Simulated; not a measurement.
# Bi2Cd3ISe4, PBE: a self-consistent calculation at fixed positions

Program: an electronic-structure code (development build), plane waves with its own PAW datasets. The cell is a crystal's, with a point defect. It was generated, and needn't be a real material.

## Input

Lengths are in Å, energies in eV and positions fractional. Keys for the starting density, mixing and convergence are left out.

```yaml
crystal:
  lattice:
    - [-0.063173, 4.173485, -0.00659]
    - [6.858954, -2.189663, 0.002187]
    - [0.158155, 0.013663, -9.762321]
  atoms:
    - { symbol: Bi, position: [0.280394, 0.556982, 0.322807] }
    - { symbol: Bi, position: [0.712332, 0.434157, 0.682633] }
    - { symbol: Cd, position: [0.035015, 0.00521, 0.489311] }
    - { symbol: Cd, position: [0.017399, 0.001542, 0.984408] }
    - { symbol: Cd, position: [0.403655, 0.726336, 0.927695] }
    - { symbol: I, position: [0.641122, 0.26454, 0.071976] }
    - { symbol: Se, position: [0.865002, 0.832875, 0.262993] }
    - { symbol: Se, position: [0.078103, 0.180817, 0.741021] }
    - { symbol: Se, position: [0.391915, 0.710844, 0.569857] }
    - { symbol: Se, position: [0.594415, 0.26887, 0.442207] }
kpoints:
  mp_grid: { grid: [5, 3, 2], shift: [0.5, 0.5, 0.5] }
magnetization:
  spin_polarized: false
scf:
  occupations: { method: fermi_dirac }
  lower_state_search: "off"
hamiltonian:
  pseudopotentials: { kind: paw }
  xc: pbe
basis:
  ecutwfc: 420
```

## Result

- Free energy: -78947.8491 eV per cell, -7894.7849 eV per atom (its zero depends on the PAW datasets)
- Energy extrapolated to zero smearing: -78947.8053 eV per cell
- Valence electrons: 171
- k-points at the start of the run: 15
- Spin: not polarised

Electrons near each atom are the smooth valence density's integral over a sphere (radii in Å: Bi 1.40, Cd 1.40, I 1.40, Se 1.40). The spheres may overlap, only waves up to 11 Å⁻¹ are summed, and the values aren't ionic charges.

| Atom | Electrons |
|---|---|
| Bi 1 | 12.74 |
| Bi 2 | 12.78 |
| Cd 3 | 18.77 |
| Cd 4 | 18.75 |
| Cd 5 | 18.65 |
| I 6 | 15.11 |
| Se 7 | 15.04 |
| Se 8 | 15.07 |
| Se 9 | 15.02 |
| Se 10 | 15.10 |

Long-wave Fourier components of the smooth valence density, as its integral over the cell times exp(-iG·r), in electrons:

| h k l | d, Å | Re | Im |
|---|---|---|---|
| 0 0 1 | 9.762 | -10.6 | 3.27 |
| 0 1 0 | 6.824 | 16.8 | 0.65 |
| 0 1 1 | 5.637 | 18.3 | 1.78 |
| 0 1 -1 | 5.550 | 1.24 | 5.61 |
| 0 0 2 | 4.881 | 29.6 | 7.87 |
| 1 -1 0 | 4.024 | 23.3 | 6.20 |
| 0 1 2 | 4.001 | 13.0 | 6.30 |
| 1 0 0 | 3.957 | 5.12 | -1.80 |
| 0 1 -2 | 3.940 | 38.6 | -4.56 |
| 1 -1 -1 | 3.723 | 7.40 | 6.84 |
| 1 -1 1 | 3.718 | -14.9 | 4.43 |
| 1 0 1 | 3.677 | 12.5 | 2.84 |
| 1 0 -1 | 3.657 | -10.7 | 2.49 |
| 0 2 0 | 3.412 | -18.6 | -4.28 |

This state isn't known to be the ground state.
